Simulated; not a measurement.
# Re2LaZn2, a composed functional: a self-consistent calculation at fixed positions

Program: an electronic-structure code (development build), plane waves with its own PAW datasets. The cell is a known structure type with other elements put in, at an estimated volume. It was generated, and needn't be a real material.

## Input

Lengths are in Å, energies in eV and positions fractional. Keys for the starting density, mixing and convergence are left out.

```yaml
crystal:
  lattice:
    - [0.0, 4.325243, 0.0]
    - [4.325243, 0.0, 0.0]
    - [2.162621, 2.162621, -5.550157]
  atoms:
    - { symbol: Re, position: [0.75, 0.25, 0.5] }
    - { symbol: Re, position: [0.25, 0.75, 0.5] }
    - { symbol: La, position: [0.0, 0.0, 0.0] }
    - { symbol: Zn, position: [0.378, 0.378, 0.244] }
    - { symbol: Zn, position: [0.622, 0.622, 0.756] }
kpoints:
  mp_grid: { grid: [3, 3, 2], shift: [0, 0, 0] }
magnetization:
  spin_polarized: false
scf:
  occupations: { method: fermi_dirac }
hamiltonian:
  pseudopotentials: { kind: paw }
  xc:
    exchange: pbe
    correlation: pbe
    exx: { coeff: 0.471, omega: 0.272 }
basis:
  ecutwfc: 420
```

## Result

The hybrid ran on the mesh above. Its free energy and density were then corrected to a 5×5×3 mesh, by adding the change that a PBE run showed between the two meshes.

- Free energy: -34633.7344 eV per cell, -6926.7469 eV per atom (its zero depends on the PAW datasets)
- Valence electrons: 65
- k-points at the start of the run: 8
- Spin: not polarised

Electrons near each atom are the smooth valence density's integral over a sphere (radii in Å: Re 1.40, La 1.40, Zn 1.40). The spheres may overlap, only waves up to 11 Å⁻¹ are summed, and the values aren't ionic charges.

| Atom | Electrons |
|---|---|
| Re 1 | 13.40 |
| Re 2 | 13.40 |
| La 3 | 8.03 |
| Zn 4 | 11.65 |
| Zn 5 | 11.65 |

Long-wave Fourier components of the smooth valence density, as its integral over the cell times exp(-iG·r), in electrons:

| h k l | d, Å | Re | Im |
|---|---|---|---|
| 0 0 1 | 5.550 | -16.3 | 0.00 |
| 0 1 0 | 4.030 | -8.08 | 0.00 |
| 1 0 0 | 4.030 | -8.08 | 0.00 |
| 0 1 1 | 4.030 | -8.07 | 0.00 |
| 1 0 1 | 4.030 | -8.07 | 0.00 |
| 1 1 1 | 3.058 | 4.50 | 0.00 |
| 1 -1 0 | 3.058 | 4.52 | 0.00 |
| 0 1 -1 | 2.812 | 14.3 | 0.00 |
| 1 0 -1 | 2.812 | 14.3 | 0.00 |
| 0 1 2 | 2.812 | 14.4 | 0.00 |
| 1 0 2 | 2.812 | 14.4 | 0.00 |
| 0 0 2 | 2.775 | 1.77 | 0.00 |
| 1 -1 1 | 2.679 | 18.0 | 0.00 |
| 1 -1 -1 | 2.679 | 18.0 | 0.00 |

This state isn't known to be the ground state.
